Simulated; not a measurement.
# S8Li4Nb4, PBE: a self-consistent calculation at fixed positions

Program: an electronic-structure code (development build), plane waves with its own PAW datasets. The cell is strained, with displaced atoms. It was generated, and needn't be a real material.

## Input

Lengths are in Å, energies in eV and positions fractional. Keys for the starting density, mixing and convergence are left out.

```yaml
crystal:
  lattice:
    - [5.155237, 3.096186, -0.015555]
    - [-1.61305, 2.913693, -0.004118]
    - [-0.022146, -0.031202, 13.266786]
  atoms:
    - { symbol: S, position: [0.164363, 0.508502, 0.131219] }
    - { symbol: S, position: [0.685807, 0.003818, 0.131223] }
    - { symbol: S, position: [0.328597, 0.015032, 0.632503] }
    - { symbol: S, position: [0.850177, 0.485954, 0.618508] }
    - { symbol: S, position: [0.163417, 0.484342, 0.381573] }
    - { symbol: S, position: [0.672114, 0.007557, 0.369857] }
    - { symbol: S, position: [0.347976, 0.995591, 0.874172] }
    - { symbol: S, position: [0.851227, 0.501969, 0.872736] }
    - { symbol: Li, position: [0.016921, 0.000754, 0.99459] }
    - { symbol: Li, position: [0.519376, 0.55398, 0.00209] }
    - { symbol: Li, position: [0.998865, 0.030531, 0.504792] }
    - { symbol: Li, position: [0.487771, 0.533506, 0.497253] }
    - { symbol: Nb, position: [0.995215, 0.054644, 0.251076] }
    - { symbol: Nb, position: [0.50944, 0.521062, 0.260139] }
    - { symbol: Nb, position: [0.025825, 0.015956, 0.746682] }
    - { symbol: Nb, position: [0.524702, 0.515499, 0.750298] }
kpoints:
  mp_grid: { grid: [3, 5, 2], shift: [0.5, 0.0, 0.5] }
magnetization:
  spin_polarized: false
scf:
  occupations: { method: fermi_dirac }
  lower_state_search: "off"
hamiltonian:
  pseudopotentials: { kind: paw }
  xc: pbe
basis:
  ecutwfc: 420
```

## Result

- Free energy: -26264.4773 eV per cell, -1641.5298 eV per atom (its zero depends on the PAW datasets)
- Energy extrapolated to zero smearing: -26264.4747 eV per cell
- Valence electrons: 112
- k-points at the start of the run: 15
- Spin: not polarised

Electrons near each atom are the smooth valence density's integral over a sphere (radii in Å: S 1.32, Li 1.40, Nb 1.40). The spheres may overlap, only waves up to 11 Å⁻¹ are summed, and the values aren't ionic charges.

| Atom | Electrons |
|---|---|
| S 1 | 5.44 |
| S 2 | 5.46 |
| S 3 | 5.53 |
| S 4 | 5.44 |
| S 5 | 5.44 |
| S 6 | 5.59 |
| S 7 | 5.45 |
| S 8 | 5.46 |
| Li 9 | 2.77 |
| Li 10 | 2.73 |
| Li 11 | 2.95 |
| Li 12 | 2.74 |
| Nb 13 | 11.38 |
| Nb 14 | 11.35 |
| Nb 15 | 11.35 |
| Nb 16 | 11.28 |

Long-wave Fourier components of the smooth valence density, as the integral over the cell of the density times exp(-iG·r), in electrons:

| h k l | d, Å | Re | Im |
|---|---|---|---|
| 0 0 1 | 13.267 | -1.52 | -0.07 |
| 0 0 2 | 6.633 | -35.1 | 1.22 |
| 1 0 0 | 6.010 | 1.51 | 0.77 |
| 1 0 -1 | 5.485 | -2.09 | 0.41 |
| 1 0 1 | 5.464 | 1.96 | 0.49 |
| 1 0 -2 | 4.465 | 0.80 | 1.32 |
| 1 0 2 | 4.442 | 0.38 | -3.10 |
| 0 0 3 | 4.422 | 1.53 | 0.47 |
| 1 0 -3 | 3.571 | -0.14 | -0.91 |
| 1 0 3 | 3.553 | -2.80 | 0.57 |
| 0 1 0 | 3.328 | -0.21 | -1.70 |
| 0 0 4 | 3.317 | 12.8 | -0.54 |
| 0 1 -1 | 3.230 | 2.10 | 0.89 |
| 0 1 1 | 3.227 | -0.69 | 1.96 |

This state isn't known to be the ground state.
